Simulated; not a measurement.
# As2Ir2Na2, a composed functional: a self-consistent calculation at fixed positions

Program: an electronic-structure code (development build), plane waves with its own PAW datasets. The cell is a known structure type with other elements put in, then strained and with its atoms displaced. It was generated, and needn't be a real material.

## Input

Lengths are in Å, energies in eV and positions fractional. Keys for the starting density, mixing and convergence are left out.

```yaml
crystal:
  lattice:
    - [4.172005, 0.035343, 0.031442]
    - [0.035343, 4.154501, 0.031711]
    - [0.052905, 0.053356, 7.054509]
  atoms:
    - { symbol: As, position: [0.04368, 0.4943, 0.206995] }
    - { symbol: As, position: [0.496213, 0.979288, 0.801987] }
    - { symbol: Ir, position: [0.991027, 0.998732, 0.989509] }
    - { symbol: Ir, position: [0.51083, 0.532012, 0.999642] }
    - { symbol: Na, position: [0.005235, 0.53333, 0.658055] }
    - { symbol: Na, position: [0.510678, 0.021122, 0.375136] }
kpoints:
  mp_grid: { grid: [4, 4, 3], shift: [0.5, 0.5, 0.5] }
magnetization:
  spin_polarized: false
scf:
  occupations: { method: gaussian, width: 0.267 }
  lower_state_search: "off"
hamiltonian:
  pseudopotentials: { kind: paw }
  xc:
    exchange: { pbe: { weight: 1.0, kappa: 1.079, mu: 0.2026 } }
    correlation: lyp
basis:
  ecutwfc: 420
```

## Result

- Free energy: -36477.5937 eV per cell, -6079.5990 eV per atom (its zero depends on the PAW datasets)
- Energy extrapolated to zero smearing: -36477.5359 eV per cell
- Valence electrons: 82
- k-points at the start of the run: 24
- Spin: not polarised

Electrons near each atom are the smooth valence density's integral over a sphere (radii in Å: As 1.40, Ir 1.40, Na 1.40). The spheres may overlap, only waves up to 11 Å⁻¹ are summed, and the values aren't ionic charges.

| Atom | Electrons |
|---|---|
| As 1 | 14.23 |
| As 2 | 14.49 |
| Ir 3 | 16.02 |
| Ir 4 | 16.09 |
| Na 5 | 8.32 |
| Na 6 | 8.28 |

Long-wave Fourier components of the smooth valence density, as its integral over the cell times exp(-iG·r), in electrons:

| h k l | d, Å | Re | Im |
|---|---|---|---|
| 0 0 1 | 7.053 | 28.3 | 1.92 |
| 1 0 0 | 4.171 | -0.42 | -1.70 |
| 0 1 0 | 4.154 | 0.26 | 4.35 |
| 1 0 1 | 3.614 | -1.75 | -8.90 |
| 0 1 1 | 3.603 | -4.09 | 13.9 |
| 1 0 -1 | 3.567 | 2.57 | 9.55 |
| 0 1 -1 | 3.556 | 3.23 | -8.48 |
| 0 0 2 | 3.527 | 1.41 | 3.22 |
| 1 1 0 | 2.968 | -13.2 | 1.73 |
| 1 -1 0 | 2.919 | -13.0 | 4.28 |
| 1 1 1 | 2.757 | 23.5 | -3.61 |
| 1 1 -1 | 2.715 | 17.0 | -3.26 |
| 1 0 2 | 2.713 | -4.78 | -17.7 |
| 0 1 2 | 2.708 | 4.39 | 24.0 |

This state isn't known to be the ground state.
